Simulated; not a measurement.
# La3Ru, PBE with spin-orbit coupling: a self-consistent calculation at fixed positions

Program: an electronic-structure code (development build), plane waves with its own PAW datasets. The cell is a known structure type with other elements put in, at an estimated volume. It was generated, and needn't be a real material.

## Input

Lengths are in Å, energies in eV and positions fractional. Keys for the starting density, mixing and convergence are left out.

```yaml
crystal:
  lattice:
    - [4.98773, 0.0, 0.0]
    - [0.0, 4.98773, 0.0]
    - [0.0, 0.0, 4.98773]
  atoms:
    - { symbol: La, position: [0.0, 0.5, 0.5] }
    - { symbol: La, position: [0.5, 0.0, 0.5] }
    - { symbol: La, position: [0.5, 0.5, 0.0] }
    - { symbol: Ru, position: [0.0, 0.0, 0.0] }
kpoints:
  mp_grid: { grid: [4, 4, 4], shift: [0.5, 0.5, 0.5] }
magnetization:
  noncollinear: true
  spin_orbit: true
scf:
  occupations: { method: fermi_dirac }
hamiltonian:
  pseudopotentials: { kind: paw_fr }
  xc: pbe
basis:
  ecutwfc: 420
```

## Result

- Free energy: -24645.5552 eV per cell, -6161.3888 eV per atom (its zero depends on the PAW datasets)
- Energy extrapolated to zero smearing: -24645.4544 eV per cell
- Valence electrons: 49
- k-points at the start of the run: 4
- Spin: spinor wavefunctions, with every site's spin moment under 0.01 μB

Electrons near each atom are the smooth valence density's integral over a sphere (radii in Å: La 1.40, Ru 1.40). The spheres may overlap, only waves up to 11 Å⁻¹ are summed, and the values aren't ionic charges.

| Atom | Electrons |
|---|---|
| La 1 | 8.28 |
| La 2 | 8.28 |
| La 3 | 8.28 |
| Ru 4 | 14.74 |

Long-wave Fourier components of the smooth valence density, as its integral over the cell times exp(-iG·r), in electrons:

| h k l | d, Å | Re | Im |
|---|---|---|---|
| 0 0 1 | 4.988 | 5.95 | 0.00 |
| 0 1 0 | 4.988 | 5.95 | 0.00 |
| 1 0 0 | 4.988 | 5.95 | 0.00 |
| 0 1 1 | 3.527 | 6.00 | 0.00 |
| 0 1 -1 | 3.527 | 6.00 | 0.00 |
| 1 0 1 | 3.527 | 6.00 | 0.00 |
| 1 0 -1 | 3.527 | 6.00 | 0.00 |
| 1 1 0 | 3.527 | 6.00 | 0.00 |
| 1 -1 0 | 3.527 | 6.00 | 0.00 |
| 1 1 1 | 2.880 | 20.2 | 0.00 |
| 1 1 -1 | 2.880 | 20.2 | 0.00 |
| 1 -1 1 | 2.880 | 20.2 | 0.00 |
| 1 -1 -1 | 2.880 | 20.2 | 0.00 |
| 0 0 2 | 2.494 | 16.1 | 0.00 |

This state isn't known to be the ground state.
